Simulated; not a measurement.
# K, r2SCAN: a self-consistent calculation at fixed positions

Program: an electronic-structure code (development build), plane waves with its own PAW datasets. The system is an isolated atom, molecule or cluster in a periodic box.

## Input

Lengths are in Å, energies in eV and positions fractional. Keys for the starting density, mixing and convergence are left out.

```yaml
crystal:
  lattice:
    - [9.842243, 0.0, 0.0]
    - [0.0, 11.408031, 0.0]
    - [0.0, 0.0, 10.177037]
  atoms:
    - { symbol: K, position: [0.8172, 0.776326, 0.380425] }
kpoints:
  mp_grid: { grid: [1, 1, 1], shift: [0.0, 0.0, 0.0] }
magnetization:
  spin_polarized: false
scf:
  occupations: { method: cold, width: 0.0272 }
  lower_state_search: "off"
hamiltonian:
  pseudopotentials: { kind: paw }
  xc: r2scan
basis:
  ecutwfc: 500
```

## Result

- Free energy: -1541.4431 eV per cell, -1541.4431 eV per atom (its zero depends on the PAW datasets)
- Energy extrapolated to zero smearing: -1541.4401 eV per cell
- Valence electrons: 9
- k-points at the start of the run: 1
- Spin: not polarised

Electrons near each atom are the smooth valence density's integral over a sphere (radii in Å: K 1.40). The spheres may overlap, only waves up to 11 Å⁻¹ are summed, and the values aren't ionic charges.

| Atom | Electrons |
|---|---|
| K 1 | 7.78 |

Long-wave Fourier components of the smooth valence density, as its integral over the cell times exp(-iG·r), in electrons:

| h k l | d, Å | Re | Im |
|---|---|---|---|
| 0 1 0 | 11.408 | 1.38 | 8.25 |
| 0 0 1 | 10.177 | -5.99 | -5.60 |
| 1 0 0 | 9.842 | 3.34 | 7.43 |
| 0 1 1 | 7.594 | 4.29 | -6.47 |
| 0 1 -1 | 7.594 | -6.16 | -4.72 |
| 1 1 0 | 7.452 | -6.42 | 4.28 |
| 1 -1 0 | 7.452 | 7.47 | -1.96 |
| 1 0 1 | 7.075 | 2.46 | -7.20 |
| 1 0 -1 | 7.075 | -7.01 | -2.94 |
| 1 1 1 | 6.013 | 7.18 | 1.19 |
| 1 1 -1 | 6.013 | 1.67 | -7.08 |
| 1 -1 1 | 6.013 | -6.41 | -3.45 |
| 1 -1 -1 | 6.013 | -3.88 | 6.15 |
| 0 2 0 | 5.704 | -6.80 | 2.34 |

This state isn't known to be the ground state.
